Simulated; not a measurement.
# Er2Ge4Si2Li, PBE: a self-consistent calculation at fixed positions

Program: an electronic-structure code (development build), plane waves with its own PAW datasets. The cell is a known structure type with other elements put in, at an estimated volume. It was generated, and needn't be a real material.

## Input

Lengths are in Å, energies in eV and positions fractional. Keys for the starting density, mixing and convergence are left out.

```yaml
crystal:
  lattice:
    - [4.06257987, 0.0, 0.0]
    - [2.03128993, -10.32125683, 0.0]
    - [0.0, 0.0, -4.28225764]
  atoms:
    - { symbol: Er, position: [0.16537, 0.66926, 0.0] }
    - { symbol: Er, position: [0.83463, 0.33074, 0.0] }
    - { symbol: Ge, position: [0.05651, 0.88698, 0.5] }
    - { symbol: Ge, position: [0.94349, 0.11302, 0.5] }
    - { symbol: Ge, position: [0.4433, 0.1134, 0.0] }
    - { symbol: Ge, position: [0.5567, 0.8866, 0.0] }
    - { symbol: Si, position: [0.28647, 0.42706, 0.5] }
    - { symbol: Si, position: [0.71353, 0.57294, 0.5] }
    - { symbol: Li, position: [0.0, 0.0, 0.0] }
kpoints:
  mp_grid: { grid: [5, 2, 4], shift: [0.5, 0.5, 0.5] }
magnetization:
  spin_polarized: true
scf:
  occupations: { method: fermi_dirac }
hamiltonian:
  pseudopotentials: { kind: paw }
  xc: pbe
basis:
  ecutwfc: 420
```

## Result

- Free energy: -42832.8750 eV per cell, -4759.2083 eV per atom (its zero depends on the PAW datasets)
- Energy extrapolated to zero smearing: -42832.7222 eV per cell
- Valence electrons: 111
- k-points at the start of the run: 20 (the crystal's symmetry wasn't imposed)
- Spin: collinear
- Total spin moment of the cell: about 0.0 μB

Electrons near each atom are the smooth valence density's integral over a sphere (radii in Å: Er 1.40, Ge 1.40, Si 1.40, Li 1.40). The spheres may overlap, only waves up to 11 Å⁻¹ are summed, and the values aren't ionic charges. The spin moments are the program's own, from other spheres that don't overlap.

| Atom | Electrons | Spin moment, μB |
|---|---|---|
| Er 1 | 19.91 | 2.56 |
| Er 2 | 19.91 | -2.56 |
| Ge 3 | 12.99 | 0.00 |
| Ge 4 | 12.99 | 0.00 |
| Ge 5 | 13.04 | 0.00 |
| Ge 6 | 13.04 | 0.00 |
| Si 7 | 3.18 | -0.01 |
| Si 8 | 3.18 | 0.01 |
| Li 9 | 3.86 | 0.00 |

Long-wave Fourier components of the smooth valence density, as its integral over the cell times exp(-iG·r), in electrons:

| h k l | d, Å | Re | Im |
|---|---|---|---|
| 0 1 0 | 10.321 | 16.8 | 0.00 |
| 0 2 0 | 5.161 | -6.89 | 0.00 |
| 0 0 1 | 4.282 | 32.8 | 0.00 |
| 1 0 0 | 3.986 | 18.4 | 0.00 |
| 1 1 0 | 3.986 | 18.4 | 0.00 |
| 0 1 1 | 3.955 | -10.7 | 0.00 |
| 0 1 -1 | 3.955 | -10.7 | 0.00 |
| 1 -1 0 | 3.498 | -27.4 | 0.00 |
| 1 2 0 | 3.498 | -27.4 | 0.00 |
| 0 3 0 | 3.440 | 10.6 | 0.00 |
| 0 2 1 | 3.296 | -15.9 | 0.00 |
| 0 2 -1 | 3.296 | -15.9 | 0.00 |
| 1 0 1 | 2.918 | -18.9 | 0.00 |
| 1 0 -1 | 2.918 | -18.9 | 0.00 |

This state isn't known to be the ground state. An open f shell has many self-consistent states, and a run often ends in a higher one.
